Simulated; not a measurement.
# HfEr2NiO5, PBE: a self-consistent calculation at fixed positions

Program: an electronic-structure code (development build), plane waves with its own PAW datasets. The cell is a known structure type with other elements put in, at an estimated volume. It was generated, and needn't be a real material.

## Input

Lengths are in Å, energies in eV and positions fractional. Keys for the starting density, mixing and convergence are left out.

```yaml
crystal:
  lattice:
    - [0.0, 5.541912, 0.0]
    - [3.621895, 0.0, 0.0]
    - [1.810948, 2.770956, -5.451946]
  atoms:
    - { symbol: Hf, position: [0.5, 0.0, 0.0] }
    - { symbol: Er, position: [0.2028, 0.2028, 0.5944] }
    - { symbol: Er, position: [0.7972, 0.7972, 0.4056] }
    - { symbol: Ni, position: [0.0, 0.5, 0.0] }
    - { symbol: O, position: [0.3905, 0.6487, 0.7026] }
    - { symbol: O, position: [0.9069, 0.6487, 0.7026] }
    - { symbol: O, position: [0.6095, 0.3513, 0.2974] }
    - { symbol: O, position: [0.0931, 0.3513, 0.2974] }
    - { symbol: O, position: [0.0, 0.0, 0.0] }
kpoints:
  mp_grid: { grid: [4, 5, 4], shift: [0.0, 0.5, 0.5] }
magnetization:
  spin_polarized: false
scf:
  occupations: { method: gaussian, width: 0.0594 }
  lower_state_search: "off"
hamiltonian:
  pseudopotentials: { kind: paw }
  xc: pbe
basis:
  ecutwfc: 420
```

## Result

- Free energy: -48574.5028 eV per cell, -5397.1670 eV per atom (its zero depends on the PAW datasets)
- Energy extrapolated to zero smearing: -48574.4568 eV per cell
- Valence electrons: 118
- k-points at the start of the run: 26
- Spin: not polarised

Electrons near each atom are the smooth valence density's integral over a sphere (radii in Å: Hf 1.40, Er 1.40, Ni 1.38, O 0.95). The spheres may overlap, only waves up to 11 Å⁻¹ are summed, and the values aren't ionic charges.

| Atom | Electrons |
|---|---|
| Hf 1 | 23.45 |
| Er 2 | 20.42 |
| Er 3 | 20.42 |
| Ni 4 | 18.63 |
| O 5 | 5.66 |
| O 6 | 5.66 |
| O 7 | 5.66 |
| O 8 | 5.66 |
| O 9 | 5.84 |

Long-wave Fourier components of the smooth valence density, as its integral over the cell times exp(-iG·r), in electrons:

| h k l | d, Å | Re | Im |
|---|---|---|---|
| 0 0 1 | 5.452 | 6.21 | 0.00 |
| 1 0 0 | 4.940 | 11.1 | 0.00 |
| 1 0 1 | 4.940 | 11.1 | 0.00 |
| 0 1 0 | 3.437 | 6.77 | 0.00 |
| 0 1 1 | 3.437 | 6.77 | 0.00 |
| 1 0 2 | 3.039 | -23.0 | 0.00 |
| 1 0 -1 | 3.039 | -23.0 | 0.00 |
| 1 1 1 | 3.032 | 2.06 | 0.00 |
| 1 -1 0 | 3.032 | 2.06 | 0.00 |
| 2 0 1 | 2.771 | 44.4 | 0.00 |
| 0 0 2 | 2.726 | 29.5 | 0.00 |
| 1 1 2 | 2.650 | -46.3 | 0.00 |
| 1 -1 1 | 2.650 | -46.3 | 0.00 |
| 1 -1 -1 | 2.650 | -46.3 | 0.00 |

This state isn't known to be the ground state.
